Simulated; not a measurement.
# Er2Se2, LDA +U: a self-consistent calculation at fixed positions

Program: an electronic-structure code (development build), plane waves with its own PAW datasets. The cell is a known structure type with other elements put in, at an estimated volume. It was generated, and needn't be a real material.

## Input

Lengths are in Å, energies in eV and positions fractional. Keys for the starting density, mixing and convergence are left out.

```yaml
crystal:
  lattice:
    - [2.912022, 2.912022, 5.824044]
    - [5.824044, 2.912022, 2.912022]
    - [2.912022, 5.824044, 2.912022]
  atoms:
    - { symbol: Er, position: [0.0, 0.0, 0.0], spin: 3.0 }
    - { symbol: Er, position: [0.5, 0.5, 0.5], spin: -3.0 }
    - { symbol: Se, position: [0.25, 0.25, 0.25] }
    - { symbol: Se, position: [0.75, 0.75, 0.75] }
kpoints:
  mp_grid: { grid: [5, 5, 5], shift: [0.5, 0.5, 0.5] }
magnetization:
  spin_polarized: true
scf:
  occupations: { method: cold, width: 0.1329 }
hamiltonian:
  pseudopotentials: { kind: paw }
  xc: lda
  hubbard:
    projectors: all-electron-ortho-atomic
    sites: [{ species: Er, l: f, u_eff: 6.98 }]
    double_counting: amf
basis:
  ecutwfc: 420
```

## Result

- Free energy: -34509.7728 eV per cell, -8627.4432 eV per atom (its zero depends on the PAW datasets)
- Energy extrapolated to zero smearing: -34509.7715 eV per cell
- Valence electrons: 76
- k-points at the start of the run: 63 (the crystal's symmetry wasn't imposed)
- Spin: collinear
- Total spin moment of the cell: about -0.9 μB

Electrons near each atom are the smooth valence density's integral over a sphere (radii in Å: Er 1.40, Se 1.40). The spheres may overlap, only waves up to 11 Å⁻¹ are summed, and the values aren't ionic charges. The spin moments are the program's own, from other spheres that don't overlap.

| Atom | Electrons | Spin moment, μB |
|---|---|---|
| Er 1 | 20.04 | 0.01 |
| Er 2 | 19.77 | -0.93 |
| Se 3 | 15.12 | 0.00 |
| Se 4 | 15.12 | 0.00 |

Long-wave Fourier components of the smooth valence density, as its integral over the cell times exp(-iG·r), in electrons:

| h k l | d, Å | Re | Im |
|---|---|---|---|
| 1 1 1 | 6.725 | 0.11 | 0.00 |
| 0 0 1 | 3.512 | 0.25 | 0.00 |
| 0 1 0 | 3.512 | 0.25 | 0.00 |
| 1 0 0 | 3.512 | 0.25 | 0.00 |
| 2 2 2 | 3.362 | 7.60 | 0.00 |
| 0 1 1 | 3.362 | 7.61 | 0.00 |
| 1 0 1 | 3.362 | 7.59 | 0.00 |
| 1 1 0 | 3.362 | 7.61 | 0.00 |
| 1 2 1 | 2.912 | 49.8 | 0.00 |
| 1 1 2 | 2.912 | 49.8 | 0.00 |
| 2 1 1 | 2.912 | 49.8 | 0.00 |
| 1 2 2 | 2.672 | 0.28 | 0.00 |
| 2 2 1 | 2.672 | 0.28 | 0.00 |
| 2 1 2 | 2.672 | 0.27 | 0.00 |

A later search on this cell and these settings reached a lower state, so the state above isn't the ground state. An open f shell has many self-consistent states, and a run often ends in a higher one.
